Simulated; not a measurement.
# O6TaYBa2, PBE0: a self-consistent calculation at fixed positions

Program: an electronic-structure code (development build), plane waves with its own PAW datasets. The cell is strained, with displaced atoms. It was generated, and needn't be a real material.

## Input

Lengths are in Å, energies in eV and positions fractional. Keys for the starting density, mixing and convergence are left out.

```yaml
crystal:
  lattice:
    - [-0.112416, 5.728296, 0.033711]
    - [5.732976, -0.112416, -0.106734]
    - [2.885976, 2.784032, -4.080639]
  atoms:
    - { symbol: O, position: [0.268535, 0.241992, 0.004167] }
    - { symbol: O, position: [0.244567, 0.725593, 0.999155] }
    - { symbol: O, position: [0.723369, 0.755461, 0.003329] }
    - { symbol: O, position: [0.76024, 0.275442, 0.999084] }
    - { symbol: Ta, position: [0.497152, 0.497418, 0.999743] }
    - { symbol: O, position: [0.283464, 0.278844, 0.448456] }
    - { symbol: O, position: [0.723845, 0.738282, 0.534287] }
    - { symbol: "Y", position: [0.995826, 0.001516, 0.989986] }
    - { symbol: Ba, position: [0.751835, 0.237542, 0.499841] }
    - { symbol: Ba, position: [0.262733, 0.745315, 0.501694] }
kpoints:
  mp_grid: { grid: [2, 3, 3], shift: [0, 0, 0] }
magnetization:
  spin_polarized: false
scf:
  occupations: { method: fermi_dirac }
hamiltonian:
  pseudopotentials: { kind: paw }
  xc: pbe0
basis:
  ecutwfc: 420
```

## Result

The hybrid ran on the mesh above. Its free energy and density were then corrected to a 4×4×5 mesh, by adding the change that a PBE run showed between the two meshes.

- Free energy: -29107.4960 eV per cell, -2910.7496 eV per atom (its zero depends on the PAW datasets)
- Valence electrons: 80
- k-points at the start of the run: 10
- Spin: not polarised

Electrons near each atom are the smooth valence density's integral over a sphere (radii in Å: O 0.95, Ta 1.40, Y 1.40, Ba 1.40). The spheres may overlap, only waves up to 11 Å⁻¹ are summed, and the values aren't ionic charges.

| Atom | Electrons |
|---|---|
| O 1 | 5.88 |
| O 2 | 5.83 |
| O 3 | 5.90 |
| O 4 | 5.83 |
| Ta 5 | 12.60 |
| O 6 | 5.92 |
| O 7 | 5.87 |
| Y 8 | 9.59 |
| Ba 9 | 7.42 |
| Ba 10 | 7.42 |

Long-wave Fourier components of the smooth valence density, as the integral over the cell of the density times exp(-iG·r), in electrons:

| h k l | d, Å | Re | Im |
|---|---|---|---|
| 0 1 1 | 4.757 | -4.77 | 0.20 |
| 1 0 0 | 4.696 | -5.01 | 0.07 |
| 1 0 1 | 4.648 | -2.99 | 0.42 |
| 0 1 0 | 4.593 | -3.84 | -0.10 |
| 1 -1 0 | 4.130 | 15.3 | 2.00 |
| 0 0 1 | 4.042 | 15.8 | -0.24 |
| 1 1 1 | 3.972 | 15.1 | 0.34 |
| 1 -1 -1 | 2.940 | 9.36 | -0.04 |
| 0 2 1 | 2.863 | 8.90 | 0.68 |
| 2 0 1 | 2.862 | 8.76 | 0.27 |
| 1 1 2 | 2.859 | 8.47 | 0.72 |
| 1 -1 1 | 2.840 | 8.42 | -0.86 |
| 1 1 0 | 2.808 | 8.41 | 0.53 |
| 1 -2 -1 | 2.505 | 1.47 | -0.04 |

This state isn't known to be the ground state.
